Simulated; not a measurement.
# FeCo, LDA: a self-consistent calculation at fixed positions

Program: an electronic-structure code (development build), plane waves with its own PAW datasets. The cell is a known structure type with other elements put in, at an estimated volume. It was generated, and needn't be a real material.

## Input

Lengths are in Å, energies in eV and positions fractional. Keys for the starting density, mixing and convergence are left out.

```yaml
crystal:
  lattice:
    - [2.53985688, 0.0, 0.0]
    - [0.0, 2.53985688, 0.0]
    - [0.0, 0.0, 3.59190004]
  atoms:
    - { symbol: Fe, position: [0.0, 0.0, 0.0], spin: 2.47, spin_axis: [0.0, 0.0, 1.0] }
    - { symbol: Co, position: [0.5, 0.5, 0.5], spin: 1.85, spin_axis: [0.75792, 0.0, 0.65234] }
kpoints:
  mp_grid: { grid: [7, 7, 5], shift: [0.0, 0.0, 0.0] }
magnetization:
  noncollinear: true
  spin_orbit: false
scf:
  occupations: { method: fermi_dirac }
hamiltonian:
  pseudopotentials: { kind: paw }
  xc: lda
basis:
  ecutwfc: 420
```

## Result

The moments were held by a constraint that the input above leaves out: spin_locking {"lock_directions": true}.

- Free energy: -9482.3632 eV per cell, -4741.1816 eV per atom (its zero depends on the PAW datasets)
- Energy extrapolated to zero smearing: -9482.3018 eV per cell
- Valence electrons: 33
- k-points at the start of the run: 30
- Spin: spinor wavefunctions
- Total spin moment of the cell: about (1.0, 0.0, 3.0) μB

Electrons near each atom are the smooth valence density's integral over a sphere (radii in Å: Fe 1.40, Co 1.39). The spheres may overlap, only waves up to 11 Å⁻¹ are summed, and the values aren't ionic charges. The spin moments are the program's own, under a smooth weight round each atom that overlaps its neighbours', so an atom can show some of a neighbour's spin and they needn't add up to the total.

| Atom | Electrons | Spin moment (x, y, z), μB |
|---|---|---|
| Fe 1 | 15.90 | 0.01, 0.00, 2.16 |
| Co 2 | 16.88 | 0.95, 0.00, 0.86 |

Long-wave Fourier components of the smooth valence density, as its integral over the cell times exp(-iG·r), in electrons:

| h k l | d, Å | Re | Im |
|---|---|---|---|
| 0 0 1 | 3.592 | -1.14 | 0.00 |
| 0 1 0 | 2.540 | -1.18 | 0.00 |
| 1 0 0 | 2.540 | -1.18 | 0.00 |
| 0 1 1 | 2.074 | 18.4 | 0.00 |
| 0 1 -1 | 2.074 | 18.4 | 0.00 |
| 1 0 1 | 2.074 | 18.4 | 0.00 |
| 1 0 -1 | 2.074 | 18.4 | 0.00 |
| 1 1 0 | 1.796 | 16.0 | 0.00 |
| 1 -1 0 | 1.796 | 16.0 | 0.00 |
| 0 0 2 | 1.796 | 16.1 | 0.00 |
| 1 1 1 | 1.606 | -1.15 | 0.00 |
| 1 1 -1 | 1.606 | -1.15 | 0.00 |
| 1 -1 1 | 1.606 | -1.15 | 0.00 |
| 1 -1 -1 | 1.606 | -1.15 | 0.00 |
